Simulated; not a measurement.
# ReO6MgY2, r2SCAN: a self-consistent calculation at fixed positions

Program: an electronic-structure code (development build), plane waves with its own PAW datasets. The cell is a known structure type with other elements put in, at an estimated volume. It was generated, and needn't be a real material.

## Input

Lengths are in Å, energies in eV and positions fractional. Keys for the starting density, mixing and convergence are left out.

```yaml
crystal:
  lattice:
    - [0.0, 5.483617, 0.0]
    - [5.483617, 0.0, 0.0]
    - [2.741809, 2.741809, -3.8996]
  atoms:
    - { symbol: Re, position: [0.0, 0.0, 0.0] }
    - { symbol: O, position: [0.2466, 0.2466, 0.0] }
    - { symbol: O, position: [0.2466, 0.7534, 0.0] }
    - { symbol: O, position: [0.7534, 0.7534, 0.0] }
    - { symbol: O, position: [0.7534, 0.2466, 0.0] }
    - { symbol: Mg, position: [0.5, 0.5, 0.0] }
    - { symbol: O, position: [0.2471, 0.2471, 0.5058] }
    - { symbol: O, position: [0.7529, 0.7529, 0.4942] }
    - { symbol: "Y", position: [0.75, 0.25, 0.5] }
    - { symbol: "Y", position: [0.25, 0.75, 0.5] }
kpoints:
  mp_grid: { grid: [4, 4, 5], shift: [0.5, 0.5, 0.5] }
magnetization:
  spin_polarized: false
scf:
  occupations: { method: fermi_dirac }
  lower_state_search: "off"
hamiltonian:
  pseudopotentials: { kind: paw }
  xc: r2scan
basis:
  ecutwfc: 500
```

## Result

- Free energy: -23948.3693 eV per cell, -2394.8369 eV per atom (its zero depends on the PAW datasets)
- Energy extrapolated to zero smearing: -23948.2706 eV per cell
- Valence electrons: 83
- k-points at the start of the run: 26
- Spin: not polarised

Electrons near each atom are the smooth valence density's integral over a sphere (radii in Å: Re 1.40, O 0.95, Mg 1.40, Y 1.40). The spheres may overlap, only waves up to 11 Å⁻¹ are summed, and the values aren't ionic charges.

| Atom | Electrons |
|---|---|
| Re 1 | 15.02 |
| O 2 | 5.81 |
| O 3 | 5.81 |
| O 4 | 5.81 |
| O 5 | 5.81 |
| Mg 6 | 10.49 |
| O 7 | 5.80 |
| O 8 | 5.80 |
| Y 9 | 8.59 |
| Y 10 | 8.59 |

Long-wave Fourier components of the smooth valence density, as its integral over the cell times exp(-iG·r), in electrons:

| h k l | d, Å | Re | Im |
|---|---|---|---|
| 0 1 0 | 4.486 | 3.38 | 0.00 |
| 0 1 1 | 4.486 | 3.38 | 0.00 |
| 1 0 0 | 4.486 | 3.38 | 0.00 |
| 1 0 1 | 4.486 | 3.38 | 0.00 |
| 0 0 1 | 3.900 | 15.1 | 0.00 |
| 1 -1 0 | 3.877 | 15.1 | 0.00 |
| 1 1 1 | 3.877 | 15.1 | 0.00 |
| 1 1 0 | 2.750 | 15.1 | 0.00 |
| 1 1 2 | 2.750 | 15.1 | 0.00 |
| 1 -1 1 | 2.750 | 15.1 | 0.00 |
| 1 -1 -1 | 2.750 | 15.1 | 0.00 |
| 0 2 1 | 2.742 | 15.0 | 0.00 |
| 2 0 1 | 2.742 | 15.0 | 0.00 |
| 0 1 2 | 2.349 | -0.38 | 0.00 |

This state isn't known to be the ground state.
